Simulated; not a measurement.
# Rh3BSm, revPBE +U: a self-consistent calculation at fixed positions

Program: an electronic-structure code (development build), plane waves with its own PAW datasets. The cell is a known structure type with other elements put in, then strained and with its atoms displaced. It was generated, and needn't be a real material.

## Input

Lengths are in Å, energies in eV and positions fractional. Keys for the starting density, mixing and convergence are left out.

```yaml
crystal:
  lattice:
    - [4.336505, -0.059087, -0.075766]
    - [-0.059087, 4.269111, -0.009602]
    - [-0.075766, -0.009602, 4.380044]
  atoms:
    - { symbol: Rh, position: [0.007889, 0.497815, 0.487399] }
    - { symbol: Rh, position: [0.500624, 0.003118, 0.497397] }
    - { symbol: Rh, position: [0.514579, 0.51541, 0.016123] }
    - { symbol: B, position: [0.499804, 0.500539, 0.534014] }
    - { symbol: Sm, position: [5.2e-05, 0.015298, 0.99181] }
kpoints:
  mp_grid: { grid: [4, 4, 4], shift: [0.5, 0.5, 0.5] }
magnetization:
  spin_polarized: false
scf:
  occupations: { method: gaussian, width: 0.2373 }
hamiltonian:
  pseudopotentials: { kind: paw }
  xc: revpbe
  hubbard:
    projectors: all-electron-ortho-atomic
    sites: [{ species: Sm, l: f, u: 7.53, j: 0.68 }]
basis:
  ecutwfc: 420
```

## Result

- Free energy: -27630.4064 eV per cell, -5526.0813 eV per atom (its zero depends on the PAW datasets)
- Energy extrapolated to zero smearing: -27630.3010 eV per cell
- Valence electrons: 70
- k-points at the start of the run: 32
- Spin: not polarised

Electrons near each atom are the smooth valence density's integral over a sphere (radii in Å: Rh 1.40, B 1.15, Sm 1.40). The spheres may overlap, only waves up to 11 Å⁻¹ are summed, and the values aren't ionic charges.

| Atom | Electrons |
|---|---|
| Rh 1 | 16.26 |
| Rh 2 | 16.29 |
| Rh 3 | 16.26 |
| B 4 | 3.12 |
| Sm 5 | 13.86 |

Eigenvalues of the Hubbard occupation matrices (for one spin):

- Sm 5 4f: 0.00 0.00 0.00 0.00 0.86 0.98 0.98

Long-wave Fourier components of the smooth valence density, as its integral over the cell times exp(-iG·r), in electrons:

| h k l | d, Å | Re | Im |
|---|---|---|---|
| 0 0 1 | 4.378 | -3.93 | -1.62 |
| 1 0 0 | 4.333 | -3.88 | 0.61 |
| 0 1 0 | 4.268 | -3.89 | -0.25 |
| 1 0 -1 | 3.135 | -0.52 | 0.95 |
| 1 -1 0 | 3.083 | -0.60 | 1.45 |
| 0 1 -1 | 3.064 | -0.74 | -1.38 |
| 0 1 1 | 3.048 | -0.48 | 2.47 |
| 1 0 1 | 3.027 | -0.47 | 2.04 |
| 1 1 0 | 3.000 | -0.85 | -2.20 |
| 1 -1 -1 | 2.546 | 33.6 | -0.24 |
| 1 1 -1 | 2.507 | 33.0 | -3.45 |
| 1 -1 1 | 2.496 | 32.9 | 0.81 |
| 1 1 1 | 2.443 | 31.9 | -2.30 |
| 0 0 2 | 2.189 | 29.0 | 0.22 |

This state isn't known to be the ground state.
